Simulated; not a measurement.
# Mo2, r2SCAN +U with spin-orbit coupling: a self-consistent calculation at fixed positions

Program: an electronic-structure code (development build), plane waves with its own PAW datasets. The cell is strained, with displaced atoms. It was generated, and needn't be a real material.

## Input

Lengths are in Å, energies in eV and positions fractional. Keys for the starting density, mixing and convergence are left out.

```yaml
crystal:
  lattice:
    - [-3.099607, -0.001332, 3.101435]
    - [1.549939, -1.551088, 1.551519]
    - [1.549678, 1.549235, 1.549927]
  atoms:
    - { symbol: Mo, position: [0.992376, 0.964158, 0.027645], spin: 2, spin_axis: [0.57737, 0.57721, 0.57747] }
    - { symbol: Mo, position: [0.508177, 0.517068, 0.497645], spin: 2, spin_axis: [0.57737, 0.57721, 0.57747] }
kpoints:
  mp_grid: { grid: [4, 7, 7], shift: [0.0, 0.5, 0.5] }
magnetization:
  noncollinear: true
  spin_orbit: true
scf:
  occupations: { method: fermi_dirac }
hamiltonian:
  pseudopotentials: { kind: paw_fr }
  xc: r2scan
  hubbard:
    sites: [{ species: Mo, l: d, u_eff: 1.32 }]
    projectors: all-electron-ortho-atomic
basis:
  ecutwfc: 500
```

## Result

- Free energy: -9920.3644 eV per cell, -4960.1822 eV per atom (its zero depends on the PAW datasets)
- Energy extrapolated to zero smearing: -9920.3367 eV per cell
- Valence electrons: 28
- k-points at the start of the run: 99
- Spin: spinor wavefunctions, with every site's spin moment under 0.01 μB

Electrons near each atom are the smooth valence density's integral over a sphere (radii in Å: Mo 1.40). The spheres may overlap, only waves up to 11 Å⁻¹ are summed, and the values aren't ionic charges.

| Atom | Electrons |
|---|---|
| Mo 1 | 13.02 |
| Mo 2 | 13.02 |

Eigenvalues of the Hubbard occupation matrices (spin and orbital together):

- Mo 1 4d: 0.43 0.43 0.43 0.43 0.57 0.57 0.60 0.60 0.60 0.60
- Mo 2 4d: 0.43 0.43 0.43 0.43 0.57 0.57 0.60 0.60 0.60 0.60

Long-wave Fourier components of the smooth valence density, as its integral over the cell times exp(-iG·r), in electrons:

| h k l | d, Å | Re | Im |
|---|---|---|---|
| 1 0 0 | 4.385 | 0.00 | 1.04 |
| 0 1 0 | 2.533 | -0.12 | 2.10 |
| 0 0 1 | 2.530 | -0.10 | -1.20 |
| 1 1 0 | 2.194 | 9.85 | 0.56 |
| 0 1 1 | 2.192 | 10.1 | -0.21 |
| 2 0 0 | 2.192 | 10.0 | -0.03 |
| 1 -1 0 | 2.192 | 10.0 | -0.61 |
| 1 0 -1 | 2.192 | 9.96 | 0.78 |
| 1 0 1 | 2.192 | 10.1 | -0.82 |
| 1 1 1 | 1.961 | 0.02 | 1.01 |
| 1 -1 -1 | 1.960 | 0.00 | -0.17 |
| 2 1 0 | 1.658 | -0.08 | 1.48 |
| 2 0 -1 | 1.657 | -0.08 | 1.07 |
| 2 -1 0 | 1.657 | -0.02 | -0.36 |

This state isn't known to be the ground state.
